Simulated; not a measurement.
# CrF6Mg, PBEsol with spin-orbit coupling: a self-consistent calculation at fixed positions

Program: an electronic-structure code (development build), plane waves with its own PAW datasets. The cell is strained, with displaced atoms. It was generated, and needn't be a real material.

## Input

Lengths are in Å, energies in eV and positions fractional. Keys for the starting density, mixing and convergence are left out.

```yaml
crystal:
  lattice:
    - [4.951165, -0.065887, -0.010189]
    - [-2.532643, 4.300213, -0.058228]
    - [0.029272, -2.907764, 4.285578]
  atoms:
    - { symbol: Cr, position: [0.997381, 0.985646, 0.984251], spin: 3, spin_axis: [0.00565, -0.56145, 0.82749] }
    - { symbol: F, position: [0.235881, 0.888624, 0.745491] }
    - { symbol: F, position: [0.870978, 0.116279, 0.75815] }
    - { symbol: F, position: [0.6689, 0.553377, 0.776689] }
    - { symbol: F, position: [0.743134, 0.124292, 0.246161] }
    - { symbol: F, position: [0.111668, 0.886463, 0.22995] }
    - { symbol: F, position: [0.3467, 0.504035, 0.278267] }
    - { symbol: Mg, position: [0.513744, 0.016805, 0.50197] }
kpoints:
  mp_grid: { grid: [5, 5, 4], shift: [0.0, 0.5, 0.5] }
magnetization:
  noncollinear: true
  spin_orbit: true
scf:
  occupations: { method: methfessel_paxton, width: 0.0121 }
hamiltonian:
  pseudopotentials: { kind: paw_fr }
  xc: pbesol
basis:
  ecutwfc: 420
```

## Result

- Free energy: -10069.1491 eV per cell, -1258.6436 eV per atom (its zero depends on the PAW datasets)
- Energy extrapolated to zero smearing: -10069.1491 eV per cell
- Valence electrons: 66
- k-points at the start of the run: 100
- Spin: spinor wavefunctions
- Total spin moment of the cell: about (-0.7, -1.7, -0.8) μB

Electrons near each atom are the smooth valence density's integral over a sphere (radii in Å: Cr 1.40, F 0.96, Mg 1.40). The spheres may overlap, only waves up to 11 Å⁻¹ are summed, and the values aren't ionic charges. The spin moments are the program's own, under a smooth weight round each atom that overlaps its neighbours', so an atom can show some of a neighbour's spin and they needn't add up to the total.

| Atom | Electrons | Spin moment (x, y, z), μB |
|---|---|---|
| Cr 1 | 16.13 | -0.59, -1.46, -0.72 |
| F 2 | 6.76 | -0.07, -0.17, -0.09 |
| F 3 | 6.75 | -0.05, -0.13, -0.06 |
| F 4 | 6.87 | -0.10, -0.25, -0.12 |
| F 5 | 6.74 | -0.03, -0.08, -0.04 |
| F 6 | 6.75 | -0.07, -0.17, -0.08 |
| F 7 | 6.75 | -0.04, -0.09, -0.04 |
| Mg 8 | 10.47 | 0.00, -0.01, 0.00 |

Long-wave Fourier components of the smooth valence density, as its integral over the cell times exp(-iG·r), in electrons:

| h k l | d, Å | Re | Im |
|---|---|---|---|
| 0 0 1 | 4.242 | 3.81 | 1.08 |
| 1 -1 0 | 4.087 | 3.75 | -0.54 |
| 0 1 -1 | 4.080 | 5.78 | 0.34 |
| 1 0 0 | 3.994 | 5.49 | 1.68 |
| 1 -1 1 | 3.599 | 23.7 | -0.08 |
| 1 0 -1 | 3.555 | 24.4 | -0.55 |
| 0 1 0 | 3.495 | 23.4 | 1.74 |
| 0 1 -2 | 2.587 | 8.61 | 1.61 |
| 1 -1 -1 | 2.551 | 9.93 | -3.84 |
| 1 0 1 | 2.520 | 10.2 | 2.50 |
| 1 -2 1 | 2.494 | 1.13 | -1.38 |
| 2 -1 0 | 2.475 | 4.06 | -2.70 |
| 1 1 -1 | 2.437 | -0.30 | -0.55 |
| 1 -1 2 | 2.205 | -1.30 | 2.74 |

This state isn't known to be the ground state.
